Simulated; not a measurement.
# GeNB3, a composed functional: a self-consistent calculation at fixed positions

Program: an electronic-structure code (development build), plane waves with its own PAW datasets. The cell is a known structure type with other elements put in, at an estimated volume. It was generated, and needn't be a real material.

## Input

Lengths are in Å, energies in eV and positions fractional. Keys for the starting density, mixing and convergence are left out.

```yaml
crystal:
  lattice:
    - [3.501666, 0.0, 0.0]
    - [0.0, 3.501666, 0.0]
    - [0.0, 0.0, 3.501666]
  atoms:
    - { symbol: Ge, position: [0.0, 0.0, 0.0] }
    - { symbol: "N", position: [0.5, 0.5, 0.5] }
    - { symbol: B, position: [0.5, 0.5, 0.0] }
    - { symbol: B, position: [0.0, 0.5, 0.5] }
    - { symbol: B, position: [0.5, 0.0, 0.5] }
kpoints:
  mp_grid: { grid: [3, 3, 3], shift: [0, 0, 0] }
magnetization:
  spin_polarized: false
scf:
  occupations: { method: gaussian, width: 0.1434 }
hamiltonian:
  pseudopotentials: { kind: paw }
  xc: { preset: r2scan0, exx: 0.357 }
basis:
  ecutwfc: 500
```

## Result

The hybrid ran on the mesh above. Its free energy and density were then corrected to a 5×5×5 mesh, by adding the change that an r2SCAN run showed between the two meshes.

- Free energy: -5144.9264 eV per cell, -1028.9853 eV per atom (its zero depends on the PAW datasets)
- Valence electrons: 28
- k-points at the start of the run: 4
- Spin: not polarised

Electrons near each atom are the smooth valence density's integral over a sphere (radii in Å: Ge 1.40, N 1.02, B 1.15). The spheres may overlap, only waves up to 11 Å⁻¹ are summed, and the values aren't ionic charges.

| Atom | Electrons |
|---|---|
| Ge 1 | 13.26 |
| N 2 | 5.23 |
| B 3 | 2.73 |
| B 4 | 2.73 |
| B 5 | 2.73 |

Long-wave Fourier components of the smooth valence density, as its integral over the cell times exp(-iG·r), in electrons:

| h k l | d, Å | Re | Im |
|---|---|---|---|
| 0 0 1 | 3.502 | 5.29 | 0.00 |
| 0 1 0 | 3.502 | 5.29 | 0.00 |
| 1 0 0 | 3.502 | 5.29 | 0.00 |
| 0 1 1 | 2.476 | 10.5 | 0.00 |
| 0 1 -1 | 2.476 | 10.5 | 0.00 |
| 1 0 1 | 2.476 | 10.5 | 0.00 |
| 1 0 -1 | 2.476 | 10.5 | 0.00 |
| 1 1 0 | 2.476 | 10.5 | 0.00 |
| 1 -1 0 | 2.476 | 10.5 | 0.00 |
| 1 1 1 | 2.022 | 6.43 | 0.00 |
| 1 1 -1 | 2.022 | 6.43 | 0.00 |
| 1 -1 1 | 2.022 | 6.43 | 0.00 |
| 1 -1 -1 | 2.022 | 6.43 | 0.00 |
| 0 0 2 | 1.751 | 8.67 | 0.00 |

This state isn't known to be the ground state.
